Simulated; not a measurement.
# O6F4K6, PBEsol: a self-consistent calculation at fixed positions

Program: an electronic-structure code (development build), plane waves with its own PAW datasets. The cell is a known structure type with other elements put in, then strained and with its atoms displaced. It was generated, and needn't be a real material.

## Input

Lengths are in Å, energies in eV and positions fractional. Keys for the starting density, mixing and convergence are left out.

```yaml
crystal:
  lattice:
    - [3.667784, 2.181617, 5.402867]
    - [-3.792156, 2.264281, 5.454896]
    - [0.009403, -4.379701, 5.402937]
  atoms:
    - { symbol: O, position: [0.921303, 0.752562, 0.577801] }
    - { symbol: O, position: [0.57824, 0.920179, 0.751702] }
    - { symbol: O, position: [0.749893, 0.577819, 0.922387] }
    - { symbol: O, position: [0.078256, 0.249127, 0.419974] }
    - { symbol: O, position: [0.421454, 0.075808, 0.254441] }
    - { symbol: O, position: [0.251767, 0.423312, 0.075272] }
    - { symbol: F, position: [0.998462, 0.999352, 0.002224] }
    - { symbol: F, position: [0.502489, 0.499969, 0.498625] }
    - { symbol: K, position: [0.316024, 0.754458, 0.182719] }
    - { symbol: K, position: [0.183759, 0.317172, 0.750644] }
    - { symbol: K, position: [0.758431, 0.178782, 0.317952] }
    - { symbol: K, position: [0.68395, 0.25834, 0.808739] }
    - { symbol: K, position: [0.813555, 0.680304, 0.253735] }
    - { symbol: K, position: [0.24979, 0.817604, 0.68194] }
    - { symbol: F, position: [0.750291, 0.74967, 0.74854] }
    - { symbol: F, position: [0.248583, 0.251304, 0.247949] }
kpoints:
  mp_grid: { grid: [3, 3, 3], shift: [0.5, 0.0, 0.5] }
magnetization:
  spin_polarized: false
scf:
  occupations: { method: fermi_dirac }
  lower_state_search: "off"
hamiltonian:
  pseudopotentials: { kind: paw }
  xc: pbesol
basis:
  ecutwfc: 420
```

## Result

- Free energy: -15636.2660 eV per cell, -977.2666 eV per atom (its zero depends on the PAW datasets)
- Energy extrapolated to zero smearing: -15636.1299 eV per cell
- Valence electrons: 118
- k-points at the start of the run: 14
- Spin: not polarised

Electrons near each atom are the smooth valence density's integral over a sphere (radii in Å: O 0.95, F 0.96, K 1.40). The spheres may overlap, only waves up to 11 Å⁻¹ are summed, and the values aren't ionic charges.

| Atom | Electrons |
|---|---|
| O 1 | 5.95 |
| O 2 | 5.97 |
| O 3 | 5.86 |
| O 4 | 5.95 |
| O 5 | 5.91 |
| O 6 | 5.86 |
| F 7 | 6.68 |
| F 8 | 6.69 |
| K 9 | 7.87 |
| K 10 | 7.87 |
| K 11 | 7.88 |
| K 12 | 7.87 |
| K 13 | 7.87 |
| K 14 | 7.87 |
| F 15 | 7.70 |
| F 16 | 7.65 |

Long-wave Fourier components of the smooth valence density, as its integral over the cell times exp(-iG·r), in electrons:

| h k l | d, Å | Re | Im |
|---|---|---|---|
| 0 1 0 | 6.114 | -0.10 | 0.21 |
| 0 0 1 | 6.100 | -0.52 | -0.02 |
| 1 0 0 | 5.966 | 0.30 | 0.21 |
| 1 1 1 | 5.420 | -0.65 | 0.08 |
| 1 1 0 | 5.144 | -8.29 | -1.04 |
| 0 1 1 | 5.065 | -8.82 | -0.53 |
| 1 0 1 | 5.063 | -8.70 | -1.01 |
| 0 1 -1 | 3.827 | 12.3 | 0.69 |
| 1 0 -1 | 3.755 | 12.9 | -0.20 |
| 1 -1 0 | 3.729 | 13.3 | 0.06 |
| 1 2 1 | 3.480 | 32.1 | -0.62 |
| 1 1 2 | 3.449 | 31.9 | -0.13 |
| 2 1 1 | 3.424 | 31.6 | -0.42 |
| 1 1 -1 | 3.240 | 0.21 | -0.05 |

This state isn't known to be the ground state.
